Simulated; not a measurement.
# Sr4Mo4Sb4, r2SCAN: a self-consistent calculation at fixed positions

Program: an electronic-structure code (development build), plane waves with its own PAW datasets. The cell is a known structure type with other elements put in, then strained and with its atoms displaced. It was generated, and needn't be a real material.

## Input

Lengths are in Å, energies in eV and positions fractional. Keys for the starting density, mixing and convergence are left out.

```yaml
crystal:
  lattice:
    - [8.453103, -0.136707, 0.166891]
    - [-0.081856, 4.806334, 0.113927]
    - [0.175421, 0.199992, 8.647391]
  atoms:
    - { symbol: Sr, position: [0.047752, 0.214426, 0.303433] }
    - { symbol: Sr, position: [0.523285, 0.724214, 0.806803] }
    - { symbol: Sr, position: [0.527229, 0.234851, 0.242585] }
    - { symbol: Sr, position: [0.993757, 0.733368, 0.675596] }
    - { symbol: Mo, position: [0.311147, 0.751179, 0.389774] }
    - { symbol: Mo, position: [0.161321, 0.286598, 0.880175] }
    - { symbol: Mo, position: [0.787869, 0.802509, 0.054701] }
    - { symbol: Mo, position: [0.609456, 0.259257, 0.6411] }
    - { symbol: Sb, position: [0.293859, 0.194327, 0.623662] }
    - { symbol: Sb, position: [0.182584, 0.733225, 0.099409] }
    - { symbol: Sb, position: [0.796558, 0.241269, 0.934475] }
    - { symbol: Sb, position: [0.694017, 0.768847, 0.371164] }
kpoints:
  mp_grid: { grid: [2, 4, 2], shift: [0.5, 0.5, 0.5] }
magnetization:
  spin_polarized: false
scf:
  occupations: { method: fermi_dirac }
  lower_state_search: "off"
hamiltonian:
  pseudopotentials: { kind: paw }
  xc: r2scan
basis:
  ecutwfc: 500
```

## Result

- Free energy: -60080.1527 eV per cell, -5006.6794 eV per atom (its zero depends on the PAW datasets)
- Energy extrapolated to zero smearing: -60079.8693 eV per cell
- Valence electrons: 156
- k-points at the start of the run: 8
- Spin: not polarised

Electrons near each atom are the smooth valence density's integral over a sphere (radii in Å: Sr 1.40, Mo 1.40, Sb 1.40). The spheres may overlap, only waves up to 11 Å⁻¹ are summed, and the values aren't ionic charges.

| Atom | Electrons |
|---|---|
| Sr 1 | 8.06 |
| Sr 2 | 8.15 |
| Sr 3 | 8.13 |
| Sr 4 | 8.04 |
| Mo 5 | 12.39 |
| Mo 6 | 12.46 |
| Mo 7 | 12.69 |
| Mo 8 | 12.46 |
| Sb 9 | 13.32 |
| Sb 10 | 13.14 |
| Sb 11 | 13.42 |
| Sb 12 | 13.15 |

Long-wave Fourier components of the smooth valence density, as its integral over the cell times exp(-iG·r), in electrons:

| h k l | d, Å | Re | Im |
|---|---|---|---|
| 0 0 1 | 8.635 | 4.62 | 2.33 |
| 1 0 0 | 8.444 | -4.03 | -1.35 |
| 1 0 1 | 6.165 | 22.2 | 9.33 |
| 1 0 -1 | 5.917 | 19.3 | 12.0 |
| 0 1 0 | 4.800 | 5.84 | 0.45 |
| 0 0 2 | 4.317 | -1.07 | 3.85 |
| 0 1 1 | 4.283 | 24.5 | -4.03 |
| 1 -1 0 | 4.237 | 2.81 | 1.55 |
| 2 0 0 | 4.222 | -30.1 | -18.4 |
| 0 1 -1 | 4.113 | -29.6 | 4.17 |
| 1 1 0 | 4.112 | -4.26 | 5.27 |
| 1 0 2 | 3.910 | 1.48 | 6.86 |
| 2 0 1 | 3.856 | -11.8 | 5.09 |
| 1 -1 -1 | 3.836 | -13.4 | 8.51 |

This state isn't known to be the ground state.
